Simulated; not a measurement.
# Ru3B2H, a composed functional: a self-consistent calculation at fixed positions

Program: an electronic-structure code (development build), plane waves with its own PAW datasets. The cell is a known structure type with other elements put in, at an estimated volume. It was generated, and needn't be a real material.

## Input

Lengths are in Å, energies in eV and positions fractional. Keys for the starting density, mixing and convergence are left out.

```yaml
crystal:
  lattice:
    - [4.96033363, 0.0, 0.0]
    - [-2.48016631, 4.29577574, 0.0]
    - [0.0, 0.0, 2.75474399]
  atoms:
    - { symbol: Ru, position: [0.5, 0.0, 0.5] }
    - { symbol: Ru, position: [0.5, 0.5, 0.5] }
    - { symbol: Ru, position: [0.0, 0.5, 0.5] }
    - { symbol: B, position: [0.3333, 0.6667, 0.0] }
    - { symbol: B, position: [0.6666, 0.3333, 0.0] }
    - { symbol: H, position: [0.0, 0.0, 0.0] }
kpoints:
  mp_grid: { grid: [4, 4, 6], shift: [0.0, 0.0, 0.5] }
magnetization:
  spin_polarized: false
scf:
  occupations: { method: gaussian, width: 0.0218 }
  lower_state_search: "off"
hamiltonian:
  pseudopotentials: { kind: paw }
  xc: { exchange: { b88: 0.2, rpw86: 0.8 }, correlation: pbe }
basis:
  ecutwfc: 420
```

## Result

- Free energy: -18072.1701 eV per cell, -3012.0283 eV per atom (its zero depends on the PAW datasets)
- Energy extrapolated to zero smearing: -18072.1691 eV per cell
- Valence electrons: 55
- k-points at the start of the run: 21
- Spin: not polarised

Electrons near each atom are the smooth valence density's integral over a sphere (radii in Å: Ru 1.40, B 1.15, H 0.66). The spheres may overlap, only waves up to 11 Å⁻¹ are summed, and the values aren't ionic charges.

| Atom | Electrons |
|---|---|
| Ru 1 | 16.29 |
| Ru 2 | 16.28 |
| Ru 3 | 16.28 |
| B 4 | 4.21 |
| B 5 | 4.21 |
| H 6 | 0.45 |

Long-wave Fourier components of the smooth valence density, as its integral over the cell times exp(-iG·r), in electrons:

| h k l | d, Å | Re | Im |
|---|---|---|---|
| 0 1 0 | 4.296 | -13.6 | 0.00 |
| 1 0 0 | 4.296 | -13.6 | 0.00 |
| 1 -1 0 | 4.296 | -13.6 | 0.00 |
| 0 0 1 | 2.755 | -23.5 | 0.00 |
| 1 1 0 | 2.480 | -5.33 | 0.00 |
| 1 -2 0 | 2.480 | -5.33 | 0.00 |
| 2 -1 0 | 2.480 | -5.33 | 0.00 |
| 0 1 1 | 2.319 | 6.78 | 0.00 |
| 0 1 -1 | 2.319 | 6.78 | 0.00 |
| 1 0 1 | 2.319 | 6.78 | 0.00 |
| 1 0 -1 | 2.319 | 6.78 | 0.00 |
| 1 -1 1 | 2.319 | 6.78 | 0.00 |
| 1 -1 -1 | 2.319 | 6.78 | 0.00 |
| 0 2 0 | 2.148 | 19.2 | 0.00 |

This state isn't known to be the ground state.
